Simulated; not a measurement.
# As4K4Pd2, r2SCAN: a self-consistent calculation at fixed positions

Program: an electronic-structure code (development build), plane waves with its own PAW datasets. The cell is a known structure type with other elements put in, at an estimated volume. It was generated, and needn't be a real material.

## Input

Lengths are in Å, energies in eV and positions fractional. Keys for the starting density, mixing and convergence are left out.

```yaml
crystal:
  lattice:
    - [6.459563, 0.0, 0.0]
    - [3.229781, -7.063336, 0.0]
    - [0.0, 0.0, -5.997077]
  atoms:
    - { symbol: As, position: [0.2822, 0.7764, 0.75] }
    - { symbol: As, position: [0.7178, 0.2236, 0.25] }
    - { symbol: As, position: [0.0586, 0.2236, 0.25] }
    - { symbol: As, position: [0.9414, 0.7764, 0.75] }
    - { symbol: K, position: [0.4194, 0.1612, 0.75] }
    - { symbol: K, position: [0.5806, 0.8388, 0.25] }
    - { symbol: Pd, position: [0.0, 0.0, 0.0] }
    - { symbol: Pd, position: [0.0, 0.0, 0.5] }
    - { symbol: K, position: [0.7118, 0.5764, 0.75] }
    - { symbol: K, position: [0.2882, 0.4236, 0.25] }
kpoints:
  mp_grid: { grid: [3, 3, 3], shift: [0.0, 0.0, 0.0] }
magnetization:
  spin_polarized: false
scf:
  occupations: { method: fermi_dirac, width: 0.1463 }
  lower_state_search: "off"
hamiltonian:
  pseudopotentials: { kind: paw }
  xc: r2scan
basis:
  ecutwfc: 500
```

## Result

- Free energy: -39601.2621 eV per cell, -3960.1262 eV per atom (its zero depends on the PAW datasets)
- Energy extrapolated to zero smearing: -39601.2385 eV per cell
- Valence electrons: 132
- k-points at the start of the run: 8
- Spin: not polarised

Electrons near each atom are the smooth valence density's integral over a sphere (radii in Å: As 1.40, K 1.40, Pd 1.40). The spheres may overlap, only waves up to 11 Å⁻¹ are summed, and the values aren't ionic charges.

| Atom | Electrons |
|---|---|
| As 1 | 14.50 |
| As 2 | 14.50 |
| As 3 | 14.50 |
| As 4 | 14.50 |
| K 5 | 7.82 |
| K 6 | 7.82 |
| Pd 7 | 17.55 |
| Pd 8 | 17.55 |
| K 9 | 8.06 |
| K 10 | 8.06 |

Long-wave Fourier components of the smooth valence density, as its integral over the cell times exp(-iG·r), in electrons:

| h k l | d, Å | Re | Im |
|---|---|---|---|
| 0 1 0 | 7.063 | 36.8 | 0.00 |
| 1 0 0 | 5.875 | 35.2 | 0.00 |
| 1 1 0 | 5.875 | 35.2 | 0.00 |
| 0 1 1 | 4.572 | -44.1 | 0.00 |
| 0 1 -1 | 4.572 | 44.1 | 0.00 |
| 1 0 1 | 4.197 | 8.58 | 0.00 |
| 1 0 -1 | 4.197 | -8.58 | 0.00 |
| 1 1 1 | 4.197 | -8.58 | 0.00 |
| 1 1 -1 | 4.197 | 8.58 | 0.00 |
| 1 2 0 | 3.805 | 23.1 | 0.00 |
| 1 -1 0 | 3.805 | 23.1 | 0.00 |
| 0 2 0 | 3.532 | -14.4 | 0.00 |
| 2 1 0 | 3.230 | 22.4 | 0.00 |
| 1 2 1 | 3.213 | -35.8 | 0.00 |

This state isn't known to be the ground state.
